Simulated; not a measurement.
# CdF6Zn, r2SCAN: a self-consistent calculation at fixed positions

Program: an electronic-structure code (development build), plane waves with its own PAW datasets. The cell is a known structure type with other elements put in, then strained and with its atoms displaced. It was generated, and needn't be a real material.

## Input

Lengths are in Å, energies in eV and positions fractional. Keys for the starting density, mixing and convergence are left out.

```yaml
crystal:
  lattice:
    - [2.526028, 4.507625, 0.06161]
    - [-2.690498, 4.602582, 0.003084]
    - [0.107807, -3.002918, 4.703764]
  atoms:
    - { symbol: Cd, position: [0.503056, 0.499769, 0.493107] }
    - { symbol: F, position: [0.247464, 0.60788, 0.74422] }
    - { symbol: F, position: [0.918996, 0.235784, 0.789562] }
    - { symbol: F, position: [0.611958, 0.906568, 0.750229] }
    - { symbol: F, position: [0.749924, 0.388277, 0.226542] }
    - { symbol: F, position: [0.097718, 0.782158, 0.275817] }
    - { symbol: F, position: [0.360327, 0.091628, 0.242602] }
    - { symbol: Zn, position: [0.993946, 0.021349, 0.997804] }
kpoints:
  mp_grid: { grid: [4, 4, 4], shift: [0.5, 0.0, 0.5] }
magnetization:
  spin_polarized: false
scf:
  occupations: { method: fermi_dirac }
  lower_state_search: "off"
hamiltonian:
  pseudopotentials: { kind: paw }
  xc: r2scan
basis:
  ecutwfc: 500
```

## Result

- Free energy: -16448.5998 eV per cell, -2056.0750 eV per atom (its zero depends on the PAW datasets)
- Energy extrapolated to zero smearing: -16448.4880 eV per cell
- Valence electrons: 74
- k-points at the start of the run: 32
- Spin: not polarised

Electrons near each atom are the smooth valence density's integral over a sphere (radii in Å: Cd 1.40, F 0.96, Zn 1.40). The spheres may overlap, only waves up to 11 Å⁻¹ are summed, and the values aren't ionic charges.

| Atom | Electrons |
|---|---|
| Cd 1 | 18.74 |
| F 2 | 6.65 |
| F 3 | 6.68 |
| F 4 | 6.63 |
| F 5 | 6.68 |
| F 6 | 6.62 |
| F 7 | 6.66 |
| Zn 8 | 12.02 |

Long-wave Fourier components of the smooth valence density, as its integral over the cell times exp(-iG·r), in electrons:

| h k l | d, Å | Re | Im |
|---|---|---|---|
| 0 0 1 | 4.724 | -5.02 | -0.61 |
| 0 1 0 | 4.356 | -3.83 | -1.46 |
| 1 1 -1 | 4.316 | -3.08 | -1.55 |
| 1 0 0 | 4.282 | -4.45 | -0.67 |
| 0 1 -1 | 3.879 | 26.5 | -4.48 |
| 1 1 0 | 3.856 | 27.9 | -2.97 |
| 1 0 -1 | 3.727 | 27.1 | 1.88 |
| 1 0 1 | 2.810 | 18.5 | 2.28 |
| 0 1 1 | 2.789 | 18.0 | -3.96 |
| 1 1 -2 | 2.776 | 18.0 | -3.11 |
| 1 2 -1 | 2.666 | 5.46 | -3.10 |
| 1 -1 0 | 2.607 | 7.26 | 0.91 |
| 2 1 -1 | 2.582 | 3.15 | -2.57 |
| 0 1 -2 | 2.426 | -6.04 | -2.00 |

This state isn't known to be the ground state.
